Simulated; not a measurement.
# AuSm, PBE: a self-consistent calculation at fixed positions

Program: an electronic-structure code (development build), plane waves with its own PAW datasets. The system is an isolated atom, molecule or cluster in a periodic box.

## Input

Lengths are in Å, energies in eV and positions fractional. Keys for the starting density, mixing and convergence are left out.

```yaml
crystal:
  lattice:
    - [10.589333, 0.0, 0.0]
    - [0.0, 10.476274, 0.0]
    - [0.0, 0.0, 10.740646]
  atoms:
    - { symbol: Au, position: [0.834493, 0.230141, 0.651364] }
    - { symbol: Sm, position: [0.935557, 0.467919, 0.502283] }
kpoints:
  mp_grid: { grid: [1, 1, 1], shift: [0.0, 0.0, 0.0] }
magnetization:
  spin_polarized: false
scf:
  occupations: { method: fermi_dirac }
  lower_state_search: "off"
hamiltonian:
  pseudopotentials: { kind: paw }
  xc: pbe
basis:
  ecutwfc: 420
```

## Result

- Free energy: -21385.9183 eV per cell, -10692.9591 eV per atom (its zero depends on the PAW datasets)
- Energy extrapolated to zero smearing: -21385.3758 eV per cell
- Valence electrons: 35
- k-points at the start of the run: 1
- Spin: not polarised

Electrons near each atom are the smooth valence density's integral over a sphere (radii in Å: Au 1.40, Sm 1.40). The spheres may overlap, only waves up to 11 Å⁻¹ are summed, and the values aren't ionic charges.

| Atom | Electrons |
|---|---|
| Au 1 | 17.69 |
| Sm 2 | 13.60 |

Long-wave Fourier components of the smooth valence density, as its integral over the cell times exp(-iG·r), in electrons:

| h k l | d, Å | Re | Im |
|---|---|---|---|
| 0 0 1 | 10.741 | -25.5 | 15.3 |
| 1 0 0 | 10.589 | 22.8 | 21.7 |
| 0 1 0 | 10.476 | -12.1 | -21.3 |
| 1 0 1 | 7.541 | -30.4 | -6.85 |
| 1 0 -1 | 7.541 | -5.44 | -21.9 |
| 0 1 1 | 7.500 | 26.6 | 14.6 |
| 0 1 -1 | 7.500 | -2.14 | 11.5 |
| 1 1 0 | 7.447 | 4.95 | -14.9 |
| 1 -1 0 | 7.447 | -27.6 | 7.99 |
| 1 1 1 | 6.120 | 7.32 | 23.9 |
| 1 1 -1 | 6.120 | -4.03 | -1.15 |
| 1 -1 1 | 6.120 | 12.3 | -14.5 |
| 1 -1 -1 | 6.120 | 29.0 | 7.76 |
| 0 0 2 | 5.370 | 7.28 | -15.8 |

This state isn't known to be the ground state.
